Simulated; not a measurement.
# Sn2Se4, PBE: a self-consistent calculation at fixed positions

Program: an electronic-structure code (development build), plane waves with its own PAW datasets. The cell is a known structure type with other elements put in, then strained and with its atoms displaced. It was generated, and needn't be a real material.

## Input

Lengths are in Å, energies in eV and positions fractional. Keys for the starting density, mixing and convergence are left out.

```yaml
crystal:
  lattice:
    - [-0.103991, 5.540212, -0.015223]
    - [5.915441, -0.103991, -0.109055]
    - [3.004115, 2.731845, -5.030894]
  atoms:
    - { symbol: Sn, position: [0.501648, 0.480004, 0.011045] }
    - { symbol: Se, position: [0.383836, 0.893181, 0.753132] }
    - { symbol: Se, position: [0.102057, 0.143184, 0.23394] }
    - { symbol: Se, position: [0.826201, 0.364427, 0.744025] }
    - { symbol: Se, position: [0.655103, 0.61834, 0.253881] }
    - { symbol: Sn, position: [0.265355, 0.753609, 0.498233] }
kpoints:
  mp_grid: { grid: [4, 4, 4], shift: [0.5, 0.5, 0.5] }
magnetization:
  spin_polarized: false
scf:
  occupations: { method: fermi_dirac }
  lower_state_search: "off"
hamiltonian:
  pseudopotentials: { kind: paw }
  xc: pbe
basis:
  ecutwfc: 420
```

## Result

- Free energy: -33925.1103 eV per cell, -5654.1851 eV per atom (its zero depends on the PAW datasets)
- Energy extrapolated to zero smearing: -33925.1102 eV per cell
- Valence electrons: 92
- k-points at the start of the run: 32
- Spin: not polarised

Electrons near each atom are the smooth valence density's integral over a sphere (radii in Å: Sn 1.40, Se 1.40). The spheres may overlap, only waves up to 11 Å⁻¹ are summed, and the values aren't ionic charges.

| Atom | Electrons |
|---|---|
| Sn 1 | 12.70 |
| Se 2 | 15.09 |
| Se 3 | 15.16 |
| Se 4 | 15.16 |
| Se 5 | 15.06 |
| Sn 6 | 12.37 |

Long-wave Fourier components of the smooth valence density, as its integral over the cell times exp(-iG·r), in electrons:

| h k l | d, Å | Re | Im |
|---|---|---|---|
| 0 1 1 | 5.166 | -9.22 | -9.18 |
| 0 1 0 | 4.995 | -10.5 | 6.35 |
| 0 0 1 | 4.966 | 0.80 | -0.79 |
| 1 0 1 | 4.850 | -8.89 | 2.89 |
| 1 0 0 | 4.823 | -12.5 | -4.57 |
| 1 -1 0 | 4.116 | -0.34 | -4.08 |
| 1 1 1 | 3.969 | -0.90 | 4.71 |
| 1 -1 -1 | 3.204 | 14.5 | 43.5 |
| 1 1 2 | 3.147 | 14.0 | 42.2 |
| 1 -1 1 | 3.136 | 21.3 | -45.6 |
| 1 1 0 | 3.055 | 17.3 | -43.1 |
| 0 2 1 | 2.955 | -26.7 | 2.74 |
| 0 1 2 | 2.937 | -10.7 | 9.40 |
| 1 0 2 | 2.850 | -8.24 | -13.9 |

This state isn't known to be the ground state.
